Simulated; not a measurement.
# ZrAg2Cl6K2NaF6Mo, PBE: a self-consistent calculation at fixed positions

Program: an electronic-structure code (development build), plane waves with its own PAW datasets. The cell is a stack of two films. It was generated, and needn't be a real material.

## Input

Lengths are in Å, energies in eV and positions fractional. Keys for the starting density, mixing and convergence are left out.

```yaml
crystal:
  lattice:
    - [6.189291, 0.02598, -0.003569]
    - [3.072146, -5.327208, -0.016711]
    - [-0.00615, 0.029702, 10.58922]
  atoms:
    - { symbol: Zr, position: [0.818978, 0.203121, 0.281553] }
    - { symbol: Ag, position: [0.142366, 0.540596, 0.428588] }
    - { symbol: Ag, position: [0.482032, 0.890865, 0.142899] }
    - { symbol: Cl, position: [0.949449, 0.36633, 0.147156] }
    - { symbol: Cl, position: [0.127918, 0.003165, 0.406575] }
    - { symbol: Cl, position: [0.633935, 0.033824, 0.408475] }
    - { symbol: Cl, position: [0.442686, 0.400599, 0.128306] }
    - { symbol: Cl, position: [0.642663, 0.532138, 0.422831] }
    - { symbol: Cl, position: [0.943553, 0.909779, 0.146997] }
    - { symbol: K, position: [0.100947, 0.176272, 0.626552] }
    - { symbol: K, position: [0.733822, 0.836116, 0.80408] }
    - { symbol: Na, position: [0.478801, 0.467824, 0.732684] }
    - { symbol: F, position: [0.233954, 0.323997, 0.846423] }
    - { symbol: F, position: [0.09967, 0.65945, 0.638066] }
    - { symbol: F, position: [0.626624, 0.677359, 0.633255] }
    - { symbol: F, position: [0.79401, 0.313698, 0.844192] }
    - { symbol: F, position: [0.633888, 0.127129, 0.627188] }
    - { symbol: F, position: [0.270874, 0.83936, 0.828106] }
    - { symbol: Mo, position: [0.115898, 0.155147, 0.945322] }
kpoints:
  mp_grid: { grid: [4, 4, 2], shift: [0.0, 0.5, 0.0] }
magnetization:
  spin_polarized: false
scf:
  occupations: { method: fermi_dirac }
  lower_state_search: "off"
hamiltonian:
  pseudopotentials: { kind: paw }
  xc: pbe
basis:
  ecutwfc: 420
```

## Result

- Free energy: -40216.6634 eV per cell, -2116.6665 eV per atom (its zero depends on the PAW datasets)
- Energy extrapolated to zero smearing: -40216.4659 eV per cell
- Valence electrons: 175
- k-points at the start of the run: 16
- Spin: not polarised

Electrons near each atom are the smooth valence density's integral over a sphere (radii in Å: Zr 1.40, Ag 1.40, Cl 1.28, K 1.40, Na 1.40, F 0.96, Mo 1.40). The spheres may overlap, only waves up to 11 Å⁻¹ are summed, and the values aren't ionic charges.

| Atom | Electrons |
|---|---|
| Zr 1 | 11.14 |
| Ag 2 | 17.75 |
| Ag 3 | 17.80 |
| Cl 4 | 6.53 |
| Cl 5 | 6.48 |
| Cl 6 | 6.28 |
| Cl 7 | 6.22 |
| Cl 8 | 6.30 |
| Cl 9 | 6.48 |
| K 10 | 7.90 |
| K 11 | 7.92 |
| Na 12 | 8.66 |
| F 13 | 6.71 |
| F 14 | 6.65 |
| F 15 | 6.67 |
| F 16 | 6.68 |
| F 17 | 6.65 |
| F 18 | 6.65 |
| Mo 19 | 12.66 |

Long-wave Fourier components of the smooth valence density, as its integral over the cell times exp(-iG·r), in electrons:

| h k l | d, Å | Re | Im |
|---|---|---|---|
| 0 0 1 | 10.589 | -6.47 | 1.09 |
| 1 0 0 | 5.375 | 2.91 | -6.35 |
| 0 1 0 | 5.340 | 3.06 | -9.39 |
| 1 1 0 | 5.335 | -0.03 | -9.51 |
| 0 0 2 | 5.295 | -12.8 | -0.94 |
| 1 0 1 | 4.796 | -0.60 | -4.67 |
| 1 0 -1 | 4.789 | -12.2 | -1.88 |
| 0 1 -1 | 4.779 | 18.5 | 1.00 |
| 1 1 -1 | 4.772 | -3.82 | -26.6 |
| 1 1 1 | 4.758 | -3.48 | -24.5 |
| 0 1 1 | 4.757 | 20.3 | -17.9 |
| 1 0 2 | 3.775 | 23.8 | 4.99 |
| 0 1 -2 | 3.770 | -16.4 | 8.52 |
| 1 0 -2 | 3.768 | 4.55 | -38.4 |

This state isn't known to be the ground state.
